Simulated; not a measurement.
# La2GeMgO6, r2SCAN with spin-orbit coupling: a self-consistent calculation at fixed positions

Program: an electronic-structure code (development build), plane waves with its own PAW datasets. The cell is strained, with displaced atoms. It was generated, and needn't be a real material.

## Input

Lengths are in Å, energies in eV and positions fractional. Keys for the starting density, mixing and convergence are left out.

```yaml
crystal:
  lattice:
    - [2.867656, 1.664727, 4.562271]
    - [-2.705522, 1.656317, 4.464706]
    - [0.073784, -3.13934, 4.448412]
  atoms:
    - { symbol: La, position: [0.76174, 0.759505, 0.742402] }
    - { symbol: Ge, position: [0.500095, 0.524898, 0.499971] }
    - { symbol: Mg, position: [0.995018, 0.009225, 0.000733] }
    - { symbol: O, position: [0.694314, 0.245106, 0.774609] }
    - { symbol: O, position: [0.781121, 0.703977, 0.239082] }
    - { symbol: O, position: [0.251741, 0.813469, 0.667926] }
    - { symbol: O, position: [0.198575, 0.337478, 0.744202] }
    - { symbol: O, position: [0.73109, 0.219637, 0.322848] }
    - { symbol: O, position: [0.315326, 0.750165, 0.201307] }
    - { symbol: La, position: [0.248199, 0.256425, 0.239255] }
kpoints:
  mp_grid: { grid: [4, 4, 4], shift: [0.5, 0.0, 0.5] }
magnetization:
  noncollinear: true
  spin_orbit: true
scf:
  occupations: { method: fermi_dirac }
hamiltonian:
  pseudopotentials: { kind: paw_fr }
  xc: r2scan
basis:
  ecutwfc: 500
```

## Result

- Free energy: -22154.1423 eV per cell, -2215.4142 eV per atom (its zero depends on the PAW datasets)
- Energy extrapolated to zero smearing: -22154.1423 eV per cell
- Valence electrons: 82
- k-points at the start of the run: 32
- Spin: spinor wavefunctions, with every site's spin moment under 0.01 μB

Electrons near each atom are the smooth valence density's integral over a sphere (radii in Å: La 1.40, Ge 1.40, Mg 1.40, O 0.95). The spheres may overlap, only waves up to 11 Å⁻¹ are summed, and the values aren't ionic charges.

| Atom | Electrons |
|---|---|
| La 1 | 8.15 |
| Ge 2 | 14.73 |
| Mg 3 | 9.68 |
| O 4 | 5.79 |
| O 5 | 5.79 |
| O 6 | 5.83 |
| O 7 | 5.77 |
| O 8 | 5.79 |
| O 9 | 5.77 |
| La 10 | 8.10 |

Long-wave Fourier components of the smooth valence density, as its integral over the cell times exp(-iG·r), in electrons:

| h k l | d, Å | Re | Im |
|---|---|---|---|
| 1 0 0 | 4.605 | -4.50 | 0.53 |
| 0 1 0 | 4.508 | -3.88 | 1.51 |
| 1 1 1 | 4.489 | -8.83 | 1.38 |
| 0 0 1 | 4.482 | -5.34 | 0.01 |
| 1 1 0 | 3.958 | 16.0 | -0.90 |
| 1 0 1 | 3.947 | 16.3 | 1.40 |
| 0 1 1 | 3.842 | 16.3 | -1.29 |
| 2 1 1 | 2.819 | 15.6 | -2.21 |
| 1 -1 0 | 2.785 | 12.9 | 2.50 |
| 1 0 -1 | 2.777 | 14.2 | -1.41 |
| 0 1 -1 | 2.771 | 12.6 | -1.39 |
| 1 2 1 | 2.737 | 15.1 | -1.19 |
| 1 1 2 | 2.722 | 15.3 | -2.33 |
| 2 1 0 | 2.406 | -11.6 | 1.61 |

This state isn't known to be the ground state.
